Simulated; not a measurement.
# Cs2F6Co, PBE: a self-consistent calculation at fixed positions

Program: an electronic-structure code (development build), plane waves with its own PAW datasets. The cell matches entry 1532033 of the Crystallography Open Database, at 1.030 times its volume per atom.

## Input

Lengths are in Å, energies in eV and positions fractional. Keys for the starting density, mixing and convergence are left out.

```yaml
crystal:
  lattice:
    - [0.0, 4.5014, 4.5014]
    - [4.5014, 0.0, 4.5014]
    - [4.5014, 4.5014, 0.0]
  atoms:
    - { symbol: Cs, position: [0.25, 0.25, 0.25] }
    - { symbol: Cs, position: [0.75, 0.75, 0.75] }
    - { symbol: F, position: [0.805, 0.195, 0.195] }
    - { symbol: F, position: [0.195, 0.805, 0.195] }
    - { symbol: F, position: [0.195, 0.805, 0.805] }
    - { symbol: F, position: [0.805, 0.195, 0.805] }
    - { symbol: F, position: [0.195, 0.195, 0.805] }
    - { symbol: F, position: [0.805, 0.805, 0.195] }
    - { symbol: Co, position: [0.0, 0.0, 0.0] }
kpoints:
  mp_grid: { grid: [4, 4, 4], shift: [0.0, 0.0, 0.0] }
magnetization:
  spin_polarized: false
scf:
  occupations: { method: cold, width: 0.0349 }
  lower_state_search: "off"
hamiltonian:
  pseudopotentials: { kind: paw }
  xc: pbe
basis:
  ecutwfc: 420
```

## Result

- Free energy: -21321.6893 eV per cell, -2369.0766 eV per atom (its zero depends on the PAW datasets)
- Energy extrapolated to zero smearing: -21321.6893 eV per cell
- Valence electrons: 77
- k-points at the start of the run: 8
- Spin: not polarised

Electrons near each atom are the smooth valence density's integral over a sphere (radii in Å: Cs 1.40, F 0.96, Co 1.39). The spheres may overlap, only waves up to 11 Å⁻¹ are summed, and the values aren't ionic charges.

| Atom | Electrons |
|---|---|
| Cs 1 | 6.69 |
| Cs 2 | 6.69 |
| F 3 | 6.71 |
| F 4 | 6.71 |
| F 5 | 6.71 |
| F 6 | 6.71 |
| F 7 | 6.71 |
| F 8 | 6.71 |
| Co 9 | 19.51 |

Long-wave Fourier components of the smooth valence density, as its integral over the cell times exp(-iG·r), in electrons:

| h k l | d, Å | Re | Im |
|---|---|---|---|
| 0 0 1 | 5.198 | 28.1 | 0.00 |
| 0 1 0 | 5.198 | 28.1 | 0.00 |
| 1 0 0 | 5.198 | 28.1 | 0.00 |
| 1 1 1 | 5.198 | 28.1 | 0.00 |
| 0 1 1 | 4.501 | 19.3 | 0.00 |
| 1 0 1 | 4.501 | 19.3 | 0.00 |
| 1 1 0 | 4.501 | 19.3 | 0.00 |
| 0 1 -1 | 3.183 | 13.2 | 0.00 |
| 1 0 -1 | 3.183 | 13.2 | 0.00 |
| 1 1 2 | 3.183 | 13.2 | 0.00 |
| 1 2 1 | 3.183 | 13.2 | 0.00 |
| 1 -1 0 | 3.183 | 13.2 | 0.00 |
| 2 1 1 | 3.183 | 13.2 | 0.00 |
| 0 1 2 | 2.714 | 9.72 | 0.00 |

This state isn't known to be the ground state.
